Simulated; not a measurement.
# O2Sb4Ba4Mn4, RPBE: a self-consistent calculation at fixed positions

Program: an electronic-structure code (development build), plane waves with its own PAW datasets. The cell is disordered. It was generated, and needn't be a real material.

## Input

Lengths are in Å, energies in eV and positions fractional. Keys for the starting density, mixing and convergence are left out.

```yaml
crystal:
  lattice:
    - [7.518852, 0.240202, 0.593739]
    - [1.882712, 5.587101, 6.050196]
    - [0.911833, -2.743543, 7.185127]
  atoms:
    - { symbol: O, position: [0.23253, 0.506872, 0.968683] }
    - { symbol: O, position: [0.277215, 0.146562, 0.743816] }
    - { symbol: Sb, position: [0.845716, 0.154647, 0.909876] }
    - { symbol: Sb, position: [0.042938, 0.450925, 0.467954] }
    - { symbol: Sb, position: [0.204738, 0.188051, 0.036113] }
    - { symbol: Sb, position: [0.077755, 0.958608, 0.698927] }
    - { symbol: Ba, position: [0.46774, 0.428572, 0.665547] }
    - { symbol: Ba, position: [0.433387, 0.193575, 0.359851] }
    - { symbol: Ba, position: [0.418781, 0.705635, 0.066181] }
    - { symbol: Ba, position: [0.877783, 0.573986, 0.825547] }
    - { symbol: Mn, position: [0.259873, 0.861464, 0.396031] }
    - { symbol: Mn, position: [0.653066, 0.78093, 0.359403] }
    - { symbol: Mn, position: [0.875974, 0.987988, 0.390635] }
    - { symbol: Mn, position: [0.961631, 0.759028, 0.095279] }
kpoints:
  mp_grid: { grid: [3, 3, 3], shift: [0.5, 0.0, 0.5] }
magnetization:
  spin_polarized: false
scf:
  occupations: { method: methfessel_paxton, width: 0.1505 }
  lower_state_search: "off"
hamiltonian:
  pseudopotentials: { kind: paw }
  xc: rpbe
total_charge: 1
basis:
  ecutwfc: 420
```

## Result

- Free energy: -66559.6281 eV per cell, -4754.2592 eV per atom (its zero depends on the PAW datasets)
- Energy extrapolated to zero smearing: -66559.6223 eV per cell
- Valence electrons: 171
- k-points at the start of the run: 14
- Spin: not polarised

Electrons near each atom are the smooth valence density's integral over a sphere (radii in Å: O 0.95, Sb 1.40, Ba 1.40, Mn 1.40). The spheres may overlap, only waves up to 11 Å⁻¹ are summed, and the values aren't ionic charges.

| Atom | Electrons |
|---|---|
| O 1 | 5.43 |
| O 2 | 5.45 |
| Sb 3 | 13.01 |
| Sb 4 | 12.94 |
| Sb 5 | 12.91 |
| Sb 6 | 12.97 |
| Ba 7 | 7.38 |
| Ba 8 | 7.39 |
| Ba 9 | 7.35 |
| Ba 10 | 7.39 |
| Mn 11 | 14.06 |
| Mn 12 | 13.93 |
| Mn 13 | 13.90 |
| Mn 14 | 13.97 |

Long-wave Fourier components of the smooth valence density, as its integral over the cell times exp(-iG·r), in electrons:

| h k l | d, Å | Re | Im |
|---|---|---|---|
| 0 1 0 | 7.280 | 23.3 | 11.2 |
| 1 0 0 | 7.191 | 34.3 | -15.8 |
| 0 0 1 | 6.883 | -5.05 | -10.3 |
| 0 1 1 | 6.615 | 17.9 | -19.8 |
| 1 1 0 | 5.902 | -0.47 | 2.72 |
| 1 1 1 | 5.710 | 8.90 | 20.7 |
| 1 0 1 | 5.101 | 12.5 | 6.18 |
| 1 0 -1 | 4.853 | 2.30 | -11.0 |
| 1 -1 0 | 4.578 | 23.4 | 0.06 |
| 1 -1 -1 | 4.315 | -3.90 | -2.62 |
| 0 1 -1 | 4.185 | -31.7 | -3.01 |
| 1 2 1 | 4.061 | -26.9 | -9.02 |
| 0 2 1 | 4.006 | -15.5 | -15.0 |
| 1 1 -1 | 3.808 | -3.94 | -10.0 |

This state isn't known to be the ground state.
